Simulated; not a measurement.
# NbKO3, r2SCAN: a self-consistent calculation at fixed positions

Program: an electronic-structure code (development build), plane waves with its own PAW datasets. The cell matches entry 2310011 of the Crystallography Open Database, at 0.998 times its volume per atom.

## Input

Lengths are in Å, energies in eV and positions fractional. Keys for the starting density, mixing and convergence are left out.

```yaml
crystal:
  lattice:
    - [-2.846203, 0.0, 2.857694]
    - [0.0, -3.967798, 0.0]
    - [2.846203, 0.0, 2.857694]
  atoms:
    - { symbol: Nb, position: [0.0, 0.0, 0.0] }
    - { symbol: K, position: [0.517, 0.5, 0.517] }
    - { symbol: O, position: [0.021, 0.5, 0.021] }
    - { symbol: O, position: [0.031, 0.0, 0.539] }
    - { symbol: O, position: [0.539, 0.0, 0.031] }
kpoints:
  mp_grid: { grid: [5, 5, 5], shift: [0.0, 0.5, 0.0] }
magnetization:
  spin_polarized: false
scf:
  occupations: { method: fermi_dirac }
  lower_state_search: "off"
hamiltonian:
  pseudopotentials: { kind: paw }
  xc: r2scan
basis:
  ecutwfc: 500
```

## Result

- Free energy: -7817.9146 eV per cell, -1563.5829 eV per atom (its zero depends on the PAW datasets)
- Energy extrapolated to zero smearing: -7817.9146 eV per cell
- Valence electrons: 40
- k-points at the start of the run: 27
- Spin: not polarised

Electrons near each atom are the smooth valence density's integral over a sphere (radii in Å: Nb 1.40, K 1.40, O 0.95). The spheres may overlap, only waves up to 11 Å⁻¹ are summed, and the values aren't ionic charges.

| Atom | Electrons |
|---|---|
| Nb 1 | 12.07 |
| K 2 | 7.92 |
| O 3 | 5.80 |
| O 4 | 5.80 |
| O 5 | 5.80 |

Long-wave Fourier components of the smooth valence density, as its integral over the cell times exp(-iG·r), in electrons:

| h k l | d, Å | Re | Im |
|---|---|---|---|
| 0 0 1 | 4.033 | 7.46 | 0.28 |
| 1 0 0 | 4.033 | 7.46 | 0.28 |
| 0 1 0 | 3.968 | 7.31 | 0.00 |
| 1 0 1 | 2.858 | 7.27 | 1.66 |
| 1 0 -1 | 2.846 | 6.64 | 0.00 |
| 0 1 1 | 2.829 | 6.63 | 0.32 |
| 0 1 -1 | 2.829 | 6.63 | -0.32 |
| 1 1 0 | 2.829 | 6.63 | 0.32 |
| 1 -1 0 | 2.829 | 6.63 | 0.32 |
| 1 1 1 | 2.319 | -9.03 | 4.93 |
| 1 -1 1 | 2.319 | -9.03 | 4.93 |
| 1 1 -1 | 2.313 | -9.92 | 0.00 |
| 1 -1 -1 | 2.313 | -9.92 | 0.00 |
| 0 0 2 | 2.017 | 15.3 | -4.12 |

This state isn't known to be the ground state.
